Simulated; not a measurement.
# RhZn, PBE with spin-orbit coupling: a self-consistent calculation at fixed positions

Program: an electronic-structure code (development build), plane waves with its own PAW datasets. The cell is a known structure type with other elements put in, at an estimated volume. It was generated, and needn't be a real material.

## Input

Lengths are in Å, energies in eV and positions fractional. Keys for the starting density, mixing and convergence are left out.

```yaml
crystal:
  lattice:
    - [3.074391, 0.0, 0.0]
    - [0.0, 3.074391, 0.0]
    - [0.0, 0.0, 3.074391]
  atoms:
    - { symbol: Rh, position: [0.5, 0.5, 0.5] }
    - { symbol: Zn, position: [0.0, 0.0, 0.0] }
kpoints:
  mp_grid: { grid: [6, 6, 6], shift: [0.0, 0.0, 0.0] }
magnetization:
  noncollinear: true
  spin_orbit: true
scf:
  occupations: { method: fermi_dirac }
hamiltonian:
  pseudopotentials: { kind: paw_fr }
  xc: pbe
basis:
  ecutwfc: 420
```

## Result

- Free energy: -9724.5251 eV per cell, -4862.2626 eV per atom (its zero depends on the PAW datasets)
- Energy extrapolated to zero smearing: -9724.4916 eV per cell
- Valence electrons: 29
- k-points at the start of the run: 20
- Spin: spinor wavefunctions, with every site's spin moment under 0.01 μB

Electrons near each atom are the smooth valence density's integral over a sphere (radii in Å: Rh 1.40, Zn 1.40). The spheres may overlap, only waves up to 11 Å⁻¹ are summed, and the values aren't ionic charges.

| Atom | Electrons |
|---|---|
| Rh 1 | 16.24 |
| Zn 2 | 11.41 |

Long-wave Fourier components of the smooth valence density, as its integral over the cell times exp(-iG·r), in electrons:

| h k l | d, Å | Re | Im |
|---|---|---|---|
| 0 0 1 | 3.074 | -2.38 | 0.00 |
| 0 1 0 | 3.074 | -2.38 | 0.00 |
| 1 0 0 | 3.074 | -2.38 | 0.00 |
| 0 1 1 | 2.174 | 14.3 | 0.00 |
| 0 1 -1 | 2.174 | 14.3 | 0.00 |
| 1 0 1 | 2.174 | 14.3 | 0.00 |
| 1 0 -1 | 2.174 | 14.3 | 0.00 |
| 1 1 0 | 2.174 | 14.3 | 0.00 |
| 1 -1 0 | 2.174 | 14.3 | 0.00 |
| 1 1 1 | 1.775 | 0.28 | 0.00 |
| 1 1 -1 | 1.775 | 0.28 | 0.00 |
| 1 -1 1 | 1.775 | 0.28 | 0.00 |
| 1 -1 -1 | 1.775 | 0.28 | 0.00 |
| 0 0 2 | 1.537 | 9.00 | 0.00 |

This state isn't known to be the ground state.
